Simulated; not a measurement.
# Pb4O2F2Cl2, Hartree-Fock: a self-consistent calculation at fixed positions

Program: an electronic-structure code (development build), plane waves with its own PAW datasets. The cell is strained, with displaced atoms. It was generated, and needn't be a real material.

## Input

Lengths are in Å, energies in eV and positions fractional. Keys for the starting density, mixing and convergence are left out.

```yaml
crystal:
  lattice:
    - [-5.832543, 0.070446, 0.063387]
    - [0.070505, -5.910842, -0.163639]
    - [-0.104715, 3.134593, 6.11176]
  atoms:
    - { symbol: Pb, position: [0.749246, 0.858461, 0.231042] }
    - { symbol: Pb, position: [0.238213, 0.441475, 0.310985] }
    - { symbol: Pb, position: [0.761274, 0.684386, 0.746755] }
    - { symbol: Pb, position: [0.21365, 0.071703, 0.691128] }
    - { symbol: O, position: [0.031189, 0.281634, 0.496001] }
    - { symbol: O, position: [0.01123, 0.731932, 0.496147] }
    - { symbol: F, position: [0.527707, 0.207736, 0.466387] }
    - { symbol: F, position: [0.526923, 0.795395, 0.525082] }
    - { symbol: Cl, position: [0.852967, 0.245378, 0.010697] }
    - { symbol: Cl, position: [0.237491, 0.74498, 0.997456] }
kpoints:
  mp_grid: { grid: [2, 2, 2], shift: [0, 0, 0] }
magnetization:
  spin_polarized: false
scf:
  occupations: { method: fermi_dirac }
hamiltonian:
  pseudopotentials: { kind: paw }
  xc: hf
basis:
  ecutwfc: 420
```

## Result

The hybrid ran on the mesh above. Its free energy and density were then corrected to a 3×4×3 mesh, by adding the change that a PBE run showed between the two meshes.

- Free energy: -51936.6187 eV per cell, -5193.6619 eV per atom (its zero depends on the PAW datasets)
- Valence electrons: 96
- k-points at the start of the run: 8
- Spin: not polarised

Electrons near each atom are the smooth valence density's integral over a sphere (radii in Å: Pb 1.40, O 0.95, F 0.96, Cl 1.28). The spheres may overlap, only waves up to 11 Å⁻¹ are summed, and the values aren't ionic charges.

| Atom | Electrons |
|---|---|
| Pb 1 | 11.63 |
| Pb 2 | 11.96 |
| Pb 3 | 11.69 |
| Pb 4 | 11.84 |
| O 5 | 5.68 |
| O 6 | 5.85 |
| F 7 | 6.82 |
| F 8 | 6.85 |
| Cl 9 | 6.31 |
| Cl 10 | 6.27 |

Long-wave Fourier components of the smooth valence density, as its integral over the cell times exp(-iG·r), in electrons:

| h k l | d, Å | Re | Im |
|---|---|---|---|
| 0 0 1 | 6.022 | -19.9 | -0.83 |
| 1 0 0 | 5.830 | 6.36 | -0.43 |
| 0 1 -1 | 5.423 | 2.99 | -3.38 |
| 0 1 0 | 5.184 | 3.82 | 9.29 |
| 1 0 1 | 4.234 | 3.93 | 8.19 |
| 1 0 -1 | 4.145 | 3.64 | 4.10 |
| 1 -1 1 | 4.033 | 16.8 | 6.78 |
| 1 1 -1 | 3.911 | -11.5 | -1.86 |
| 1 -1 0 | 3.896 | 11.1 | 6.49 |
| 1 1 0 | 3.853 | -18.8 | 0.87 |
| 0 1 -2 | 3.411 | -5.02 | 2.82 |
| 0 1 1 | 3.235 | -3.72 | 8.61 |
| 0 0 2 | 3.011 | 1.06 | -1.21 |
| 1 -1 2 | 2.985 | -30.7 | -2.88 |

This state isn't known to be the ground state.
